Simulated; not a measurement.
# N8Si6, LDA: a self-consistent calculation at fixed positions

Program: an electronic-structure code (development build), plane waves with its own PAW datasets. The cell matches entry 1001248 of the Crystallography Open Database, at 0.966 times its volume per atom.

## Input

Lengths are in Å, energies in eV and positions fractional. Keys for the starting density, mixing and convergence are left out.

```yaml
crystal:
  lattice:
    - [7.54583262, 0.0, 0.0]
    - [-3.77291631, 6.53488365, 0.0]
    - [0.0, 0.0, 2.88606693]
  atoms:
    - { symbol: "N", position: [0.3333, 0.6667, 0.25] }
    - { symbol: "N", position: [0.6666, 0.3333, 0.75] }
    - { symbol: "N", position: [0.3394, 0.0362, 0.25] }
    - { symbol: "N", position: [0.3032, 0.3394, 0.75] }
    - { symbol: "N", position: [0.9638, 0.3032, 0.25] }
    - { symbol: "N", position: [0.6606, 0.9638, 0.75] }
    - { symbol: "N", position: [0.6968, 0.6606, 0.25] }
    - { symbol: "N", position: [0.0362, 0.6968, 0.75] }
    - { symbol: Si, position: [0.1952, 0.7656, 0.25] }
    - { symbol: Si, position: [0.4296, 0.1952, 0.75] }
    - { symbol: Si, position: [0.2344, 0.4296, 0.25] }
    - { symbol: Si, position: [0.8048, 0.2344, 0.75] }
    - { symbol: Si, position: [0.5704, 0.8048, 0.25] }
    - { symbol: Si, position: [0.7656, 0.5704, 0.75] }
kpoints:
  mp_grid: { grid: [3, 3, 6], shift: [0.0, 0.0, 0.5] }
magnetization:
  spin_polarized: false
scf:
  occupations: { method: fermi_dirac }
  lower_state_search: "off"
hamiltonian:
  pseudopotentials: { kind: paw }
  xc: lda
basis:
  ecutwfc: 420
```

## Result

- Free energy: -6656.5315 eV per cell, -475.4665 eV per atom (its zero depends on the PAW datasets)
- Energy extrapolated to zero smearing: -6656.5315 eV per cell
- Valence electrons: 64
- k-points at the start of the run: 15
- Spin: not polarised

Electrons near each atom are the smooth valence density's integral over a sphere (radii in Å: N 1.02, Si 1.40). The spheres may overlap, only waves up to 11 Å⁻¹ are summed, and the values aren't ionic charges.

| Atom | Electrons |
|---|---|
| N 1 | 5.79 |
| N 2 | 5.79 |
| N 3 | 5.23 |
| N 4 | 5.23 |
| N 5 | 5.23 |
| N 6 | 5.23 |
| N 7 | 5.23 |
| N 8 | 5.23 |
| Si 9 | 5.99 |
| Si 10 | 5.99 |
| Si 11 | 5.99 |
| Si 12 | 5.99 |
| Si 13 | 5.99 |
| Si 14 | 5.99 |

Long-wave Fourier components of the smooth valence density, as its integral over the cell times exp(-iG·r), in electrons:

| h k l | d, Å | Re | Im |
|---|---|---|---|
| 0 1 0 | 6.535 | -6.23 | 0.00 |
| 1 0 0 | 6.535 | -6.23 | 0.00 |
| 1 -1 0 | 6.535 | -6.23 | 0.00 |
| 1 1 0 | 3.773 | -4.28 | 0.00 |
| 1 -2 0 | 3.773 | -4.28 | 0.00 |
| 2 -1 0 | 3.773 | -4.28 | 0.01 |
| 0 2 0 | 3.267 | -8.70 | 0.00 |
| 2 0 0 | 3.267 | -8.70 | 0.00 |
| 2 -2 0 | 3.267 | -8.70 | 0.00 |
| 0 1 1 | 2.640 | 5.57 | 0.00 |
| 0 1 -1 | 2.640 | -5.57 | 0.00 |
| 1 0 1 | 2.640 | -5.57 | 0.00 |
| 1 0 -1 | 2.640 | 5.57 | 0.00 |
| 1 -1 1 | 2.640 | 5.57 | 0.00 |

This state isn't known to be the ground state.
